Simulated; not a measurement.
# TeCo2Li2O6, r2SCAN: a self-consistent calculation at fixed positions

Program: an electronic-structure code (development build), plane waves with its own PAW datasets. The cell is a known structure type with other elements put in, at an estimated volume. It was generated, and needn't be a real material.

## Input

Lengths are in Å, energies in eV and positions fractional. Keys for the starting density, mixing and convergence are left out.

```yaml
crystal:
  lattice:
    - [2.71240123, 4.12386383, 0.0]
    - [2.71240123, -4.12386383, 0.0]
    - [2.2727913, 0.0, -5.16776166]
  symmetry: { detect: false, time_reversal: true }
  atoms:
    - { symbol: Te, position: [0.0, 0.0, 0.0] }
    - { symbol: Co, position: [0.66475, 0.33525, 0.0], spin: 3.0 }
    - { symbol: Co, position: [0.33525, 0.66475, 0.0], spin: 3.0 }
    - { symbol: Li, position: [0.18392, 0.81608, 0.5] }
    - { symbol: Li, position: [0.81608, 0.18392, 0.5] }
    - { symbol: O, position: [0.3568, 0.0304, 0.7879] }
    - { symbol: O, position: [0.9696, 0.6432, 0.2121] }
    - { symbol: O, position: [0.6432, 0.9696, 0.2121] }
    - { symbol: O, position: [0.0304, 0.3568, 0.7879] }
    - { symbol: O, position: [0.7574, 0.7574, 0.836] }
    - { symbol: O, position: [0.2426, 0.2426, 0.164] }
kpoints:
  mp_grid: { grid: [4, 4, 4], shift: [0.5, 0.5, 0.0] }
magnetization:
  spin_polarized: true
scf:
  occupations: { method: methfessel_paxton, width: 0.0207 }
  lower_state_search: standard
hamiltonian:
  pseudopotentials: { kind: paw }
  xc: r2scan
basis:
  ecutwfc: 500
```

## Result

- Free energy: -21078.0996 eV per cell, -1916.1909 eV per atom (its zero depends on the PAW datasets)
- Energy extrapolated to zero smearing: -21078.0996 eV per cell
- Valence electrons: 92
- k-points at the start of the run: 32
- Spin: collinear
- Total spin moment of the cell: about 0.0 μB

Electrons near each atom are the smooth valence density's integral over a sphere (radii in Å: Te 1.40, Co 1.39, Li 1.40, O 0.95). The spheres may overlap, only waves up to 11 Å⁻¹ are summed, and the values aren't ionic charges. The spin moments are the program's own, from other spheres that don't overlap.

| Atom | Electrons | Spin moment, μB |
|---|---|---|
| Te 1 | 16.32 | 0.00 |
| Co 2 | 17.56 | 0.85 |
| Co 3 | 17.56 | -0.85 |
| Li 4 | 2.75 | 0.00 |
| Li 5 | 2.75 | 0.00 |
| O 6 | 5.89 | 0.05 |
| O 7 | 5.88 | 0.05 |
| O 8 | 5.88 | -0.05 |
| O 9 | 5.88 | -0.05 |
| O 10 | 5.89 | 0.00 |
| O 11 | 5.89 | 0.00 |

Long-wave Fourier components of the smooth valence density, as its integral over the cell times exp(-iG·r), in electrons:

| h k l | d, Å | Re | Im |
|---|---|---|---|
| 0 0 1 | 5.168 | 48.9 | 0.00 |
| 0 1 0 | 4.254 | 2.89 | 0.00 |
| 1 0 0 | 4.254 | 2.89 | 0.00 |
| 1 -1 0 | 4.124 | -4.40 | 0.00 |
| 0 1 1 | 4.038 | -2.78 | 0.00 |
| 1 0 1 | 4.038 | -2.78 | 0.00 |
| 1 -1 1 | 3.223 | 2.54 | 0.00 |
| 1 -1 -1 | 3.223 | 2.54 | 0.00 |
| 0 1 -1 | 2.839 | -4.97 | 0.00 |
| 1 0 -1 | 2.839 | -4.97 | 0.00 |
| 1 1 1 | 2.703 | 31.2 | 0.00 |
| 0 1 2 | 2.651 | -8.81 | 0.00 |
| 1 0 2 | 2.651 | -8.81 | 0.00 |
| 0 0 2 | 2.584 | 16.3 | 0.00 |

This state isn't known to be the ground state.
